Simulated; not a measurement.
# Sb5Ce2, PBE: a self-consistent calculation at fixed positions

Program: an electronic-structure code (development build), plane waves with its own PAW datasets. The cell is a crystal's, with a point defect. It was generated, and needn't be a real material.

## Input

Lengths are in Å, energies in eV and positions fractional. Keys for the starting density, mixing and convergence are left out.

```yaml
crystal:
  lattice:
    - [4.076237, -0.074203, -0.044025]
    - [2.25847, -12.32123, -0.090356]
    - [0.044143, -0.023076, -4.149075]
  atoms:
    - { symbol: Sb, position: [0.006034, 0.86329, 0.271558] }
    - { symbol: Sb, position: [0.841662, 0.128141, 0.756797] }
    - { symbol: Ce, position: [0.068381, 0.651342, 0.695692] }
    - { symbol: Ce, position: [0.752427, 0.328869, 0.214783] }
    - { symbol: Sb, position: [0.328484, 0.145431, 0.262116] }
    - { symbol: Sb, position: [0.194918, 0.39605, 0.773455] }
    - { symbol: Sb, position: [0.643124, 0.590388, 0.264861] }
kpoints:
  mp_grid: { grid: [5, 2, 4], shift: [0.0, 0.5, 0.0] }
magnetization:
  spin_polarized: true
scf:
  occupations: { method: fermi_dirac }
hamiltonian:
  pseudopotentials: { kind: paw }
  xc: pbe
basis:
  ecutwfc: 420
```

## Result

- Free energy: -45574.6338 eV per cell, -6510.6620 eV per atom (its zero depends on the PAW datasets)
- Energy extrapolated to zero smearing: -45574.4777 eV per cell
- Valence electrons: 99
- k-points at the start of the run: 20
- Spin: collinear, with every site's spin moment under 0.01 μB

Electrons near each atom are the smooth valence density's integral over a sphere (radii in Å: Sb 1.40, Ce 1.40). The spheres may overlap, only waves up to 11 Å⁻¹ are summed, and the values aren't ionic charges.

| Atom | Electrons |
|---|---|
| Sb 1 | 12.87 |
| Sb 2 | 13.15 |
| Ce 3 | 9.47 |
| Ce 4 | 9.56 |
| Sb 5 | 13.21 |
| Sb 6 | 13.31 |
| Sb 7 | 13.34 |

Long-wave Fourier components of the smooth valence density, as its integral over the cell times exp(-iG·r), in electrons:

| h k l | d, Å | Re | Im |
|---|---|---|---|
| 0 1 0 | 12.278 | -7.28 | -12.6 |
| 0 2 0 | 6.139 | -4.90 | -12.8 |
| 0 0 1 | 4.148 | -2.08 | -11.3 |
| 0 3 0 | 4.093 | -8.23 | -2.21 |
| 1 1 0 | 4.042 | 3.94 | 6.61 |
| 1 0 0 | 3.995 | 14.8 | 1.34 |
| 0 1 1 | 3.943 | 7.90 | -11.4 |
| 0 1 -1 | 3.917 | -9.73 | 0.50 |
| 1 2 0 | 3.700 | 5.28 | 13.7 |
| 1 -1 0 | 3.596 | 10.4 | -6.60 |
| 0 2 1 | 3.454 | 1.33 | 7.54 |
| 0 2 -1 | 3.420 | -0.66 | 0.73 |
| 1 3 0 | 3.192 | -15.7 | -1.45 |
| 1 -2 0 | 3.081 | -12.7 | -11.6 |

This state isn't known to be the ground state. An open f shell has many self-consistent states, and a run often ends in a higher one.
